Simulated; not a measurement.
# Al12Zr4, r2SCAN: a self-consistent calculation at fixed positions

Program: an electronic-structure code (development build), plane waves with its own PAW datasets. The cell is a slab in vacuum. It was generated, and needn't be a real material.

## Input

Lengths are in Å, energies in eV and positions fractional. Keys for the starting density, mixing and convergence are left out.

```yaml
crystal:
  lattice:
    - [4.055907, 0.0, 0.0]
    - [0.09814, 3.997603, 0.0]
    - [0.0, 0.0, 31.56983648]
  atoms:
    - { symbol: Al, position: [0.876919, 0.333893, 0.4083438] }
    - { symbol: Al, position: [0.420947, 0.784369, 0.67048146] }
    - { symbol: Al, position: [0.289038, 0.815105, 0.39561946] }
    - { symbol: Al, position: [0.926205, 0.401161, 0.66874561] }
    - { symbol: Al, position: [0.818334, 0.382373, 0.27078496] }
    - { symbol: Al, position: [0.414102, 0.809256, 0.53876894] }
    - { symbol: Al, position: [0.328645, 0.847281, 0.26924435] }
    - { symbol: Al, position: [0.897108, 0.254961, 0.5357645] }
    - { symbol: Al, position: [0.851341, 0.811781, 0.47090277] }
    - { symbol: Al, position: [0.396299, 0.241302, 0.72818334] }
    - { symbol: Al, position: [0.83371, 0.842479, 0.33552579] }
    - { symbol: Al, position: [0.427035, 0.280593, 0.5999033] }
    - { symbol: Zr, position: [0.304416, 0.289644, 0.33776809] }
    - { symbol: Zr, position: [0.950043, 0.825768, 0.60286036] }
    - { symbol: Zr, position: [0.371856, 0.371073, 0.45531694] }
    - { symbol: Zr, position: [0.873658, 0.811876, 0.73075565] }
kpoints:
  mp_grid: { grid: [5, 5, 1], shift: [0.0, 0.0, 0.0] }
magnetization:
  spin_polarized: false
scf:
  occupations: { method: fermi_dirac }
  lower_state_search: "off"
hamiltonian:
  pseudopotentials: { kind: paw }
  xc: r2scan
efield:
  axis: 3
  dipole_correction: true
  amplitude: -0.024
basis:
  ecutwfc: 500
```

## Result

- Free energy: -23266.0674 eV per cell, -1454.1292 eV per atom (its zero depends on the PAW datasets)
- Energy extrapolated to zero smearing: -23265.9396 eV per cell
- Valence electrons: 84
- k-points at the start of the run: 13
- Spin: not polarised

Electrons near each atom are the smooth valence density's integral over a sphere (radii in Å: Al 1.40, Zr 1.40). The spheres may overlap, only waves up to 11 Å⁻¹ are summed, and the values aren't ionic charges.

| Atom | Electrons |
|---|---|
| Al 1 | 2.50 |
| Al 2 | 2.42 |
| Al 3 | 2.47 |
| Al 4 | 2.41 |
| Al 5 | 1.97 |
| Al 6 | 2.19 |
| Al 7 | 1.96 |
| Al 8 | 2.16 |
| Al 9 | 2.22 |
| Al 10 | 2.27 |
| Al 11 | 2.30 |
| Al 12 | 2.26 |
| Zr 13 | 10.28 |
| Zr 14 | 10.28 |
| Zr 15 | 10.35 |
| Zr 16 | 10.18 |

Long-wave Fourier components of the smooth valence density, as its integral over the cell times exp(-iG·r), in electrons:

| h k l | d, Å | Re | Im |
|---|---|---|---|
| 0 0 1 | 31.570 | -50.0 | 4.41 |
| 0 0 2 | 15.785 | -5.60 | 2.02 |
| 0 0 3 | 10.523 | 18.6 | -7.80 |
| 0 0 4 | 7.893 | 0.42 | 0.99 |
| 0 0 5 | 6.314 | -5.03 | 5.43 |
| 0 0 6 | 5.262 | -7.14 | 5.54 |
| 0 0 7 | 4.510 | 8.79 | -23.2 |
| 1 0 0 | 4.055 | 4.56 | -4.70 |
| 1 0 1 | 4.022 | -13.5 | 17.1 |
| 1 0 -1 | 4.022 | 12.4 | -5.20 |
| 0 1 0 | 3.998 | -0.50 | 1.22 |
| 0 1 1 | 3.966 | -13.9 | 9.53 |
| 0 1 -1 | 3.966 | 19.0 | -4.92 |
| 0 0 8 | 3.946 | 0.47 | 23.2 |

This state isn't known to be the ground state.
